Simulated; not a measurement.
# Rh2LaZn2, PBEsol: a self-consistent calculation at fixed positions

Program: an electronic-structure code (development build), plane waves with its own PAW datasets. The cell is a known structure type with other elements put in, at an estimated volume. It was generated, and needn't be a real material.

## Input

Lengths are in Å, energies in eV and positions fractional. Keys for the starting density, mixing and convergence are left out.

```yaml
crystal:
  lattice:
    - [0.0, 4.236638, 0.0]
    - [4.236638, 0.0, 0.0]
    - [2.118319, 2.118319, -5.436459]
  atoms:
    - { symbol: Rh, position: [0.75, 0.25, 0.5] }
    - { symbol: Rh, position: [0.25, 0.75, 0.5] }
    - { symbol: La, position: [0.0, 0.0, 0.0] }
    - { symbol: Zn, position: [0.378, 0.378, 0.244] }
    - { symbol: Zn, position: [0.622, 0.622, 0.756] }
kpoints:
  mp_grid: { grid: [5, 5, 4], shift: [0.0, 0.0, 0.0] }
magnetization:
  spin_polarized: false
scf:
  occupations: { method: gaussian, width: 0.1019 }
  lower_state_search: "off"
hamiltonian:
  pseudopotentials: { kind: paw }
  xc: pbesol
basis:
  ecutwfc: 420
```

## Result

- Free energy: -25402.4126 eV per cell, -5080.4825 eV per atom (its zero depends on the PAW datasets)
- Energy extrapolated to zero smearing: -25402.4046 eV per cell
- Valence electrons: 69
- k-points at the start of the run: 33
- Spin: not polarised

Electrons near each atom are the smooth valence density's integral over a sphere (radii in Å: Rh 1.40, La 1.40, Zn 1.40). The spheres may overlap, only waves up to 11 Å⁻¹ are summed, and the values aren't ionic charges.

| Atom | Electrons |
|---|---|
| Rh 1 | 16.20 |
| Rh 2 | 16.20 |
| La 3 | 8.12 |
| Zn 4 | 11.57 |
| Zn 5 | 11.57 |

Long-wave Fourier components of the smooth valence density, as its integral over the cell times exp(-iG·r), in electrons:

| h k l | d, Å | Re | Im |
|---|---|---|---|
| 0 0 1 | 5.436 | -20.9 | 0.00 |
| 0 1 0 | 3.947 | -8.02 | 0.00 |
| 0 1 1 | 3.947 | -8.02 | 0.00 |
| 1 0 0 | 3.947 | -8.02 | 0.00 |
| 1 0 1 | 3.947 | -8.02 | 0.00 |
| 1 1 1 | 2.996 | -0.55 | 0.00 |
| 1 -1 0 | 2.996 | -0.54 | 0.00 |
| 0 1 2 | 2.754 | 14.0 | 0.00 |
| 0 1 -1 | 2.754 | 14.0 | 0.00 |
| 1 0 2 | 2.754 | 14.0 | 0.00 |
| 1 0 -1 | 2.754 | 14.0 | 0.00 |
| 0 0 2 | 2.718 | 6.90 | 0.00 |
| 1 1 0 | 2.624 | 22.5 | 0.00 |
| 1 1 2 | 2.624 | 22.5 | 0.00 |

This state isn't known to be the ground state.
